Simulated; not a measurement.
# S4Ba2Ru2, PBE with spin-orbit coupling: a self-consistent calculation at fixed positions

Program: an electronic-structure code (development build), plane waves with its own PAW datasets. The cell is a known structure type with other elements put in, then strained and with its atoms displaced. It was generated, and needn't be a real material.

## Input

Lengths are in Å, energies in eV and positions fractional. Keys for the starting density, mixing and convergence are left out.

```yaml
crystal:
  lattice:
    - [4.599602, 0.0008, 0.000402]
    - [0.0008, 4.60083, -0.000411]
    - [0.000806, -0.000826, 9.232681]
  atoms:
    - { symbol: S, position: [0.749784, 0.259493, 0.498351] }
    - { symbol: S, position: [0.243937, 0.757719, 0.49851] }
    - { symbol: S, position: [0.246687, 0.267626, 0.14694] }
    - { symbol: S, position: [0.731783, 0.764285, 0.847069] }
    - { symbol: Ba, position: [0.257208, 0.245413, 0.80691] }
    - { symbol: Ba, position: [0.751568, 0.730223, 0.198879] }
    - { symbol: Ru, position: [0.244375, 0.253832, 0.411293] }
    - { symbol: Ru, position: [0.762983, 0.748405, 0.579346] }
kpoints:
  mp_grid: { grid: [4, 4, 2], shift: [0.0, 0.0, 0.5] }
magnetization:
  noncollinear: true
  spin_orbit: true
scf:
  occupations: { method: gaussian, width: 0.0443 }
hamiltonian:
  pseudopotentials: { kind: paw_fr }
  xc: pbe
basis:
  ecutwfc: 420
```

## Result

- Free energy: -27285.3697 eV per cell, -3410.6712 eV per atom (its zero depends on the PAW datasets)
- Energy extrapolated to zero smearing: -27285.3654 eV per cell
- Valence electrons: 76
- k-points at the start of the run: 16
- Spin: spinor wavefunctions, with every site's spin moment under 0.01 μB

Electrons near each atom are the smooth valence density's integral over a sphere (radii in Å: S 1.32, Ba 1.40, Ru 1.40). The spheres may overlap, only waves up to 11 Å⁻¹ are summed, and the values aren't ionic charges.

| Atom | Electrons |
|---|---|
| S 1 | 5.50 |
| S 2 | 5.51 |
| S 3 | 5.33 |
| S 4 | 5.31 |
| Ba 5 | 7.34 |
| Ba 6 | 7.35 |
| Ru 7 | 15.16 |
| Ru 8 | 15.19 |

Long-wave Fourier components of the smooth valence density, as its integral over the cell times exp(-iG·r), in electrons:

| h k l | d, Å | Re | Im |
|---|---|---|---|
| 0 0 1 | 9.233 | -24.7 | -0.86 |
| 0 0 2 | 4.616 | 8.96 | 1.16 |
| 0 1 0 | 4.601 | -1.15 | -0.02 |
| 1 0 0 | 4.600 | 1.02 | -0.05 |
| 0 1 -1 | 4.118 | 8.69 | -2.21 |
| 0 1 1 | 4.118 | -8.33 | 0.86 |
| 1 0 1 | 4.117 | -10.1 | -1.13 |
| 1 0 -1 | 4.117 | 6.80 | -0.17 |
| 0 1 -2 | 3.259 | -17.0 | -0.15 |
| 1 0 2 | 3.259 | 18.0 | -0.28 |
| 0 1 2 | 3.259 | 17.2 | 1.51 |
| 1 0 -2 | 3.258 | -16.1 | 1.57 |
| 1 1 0 | 3.253 | -28.6 | 0.23 |
| 1 -1 0 | 3.252 | 28.5 | -0.58 |

This state isn't known to be the ground state.
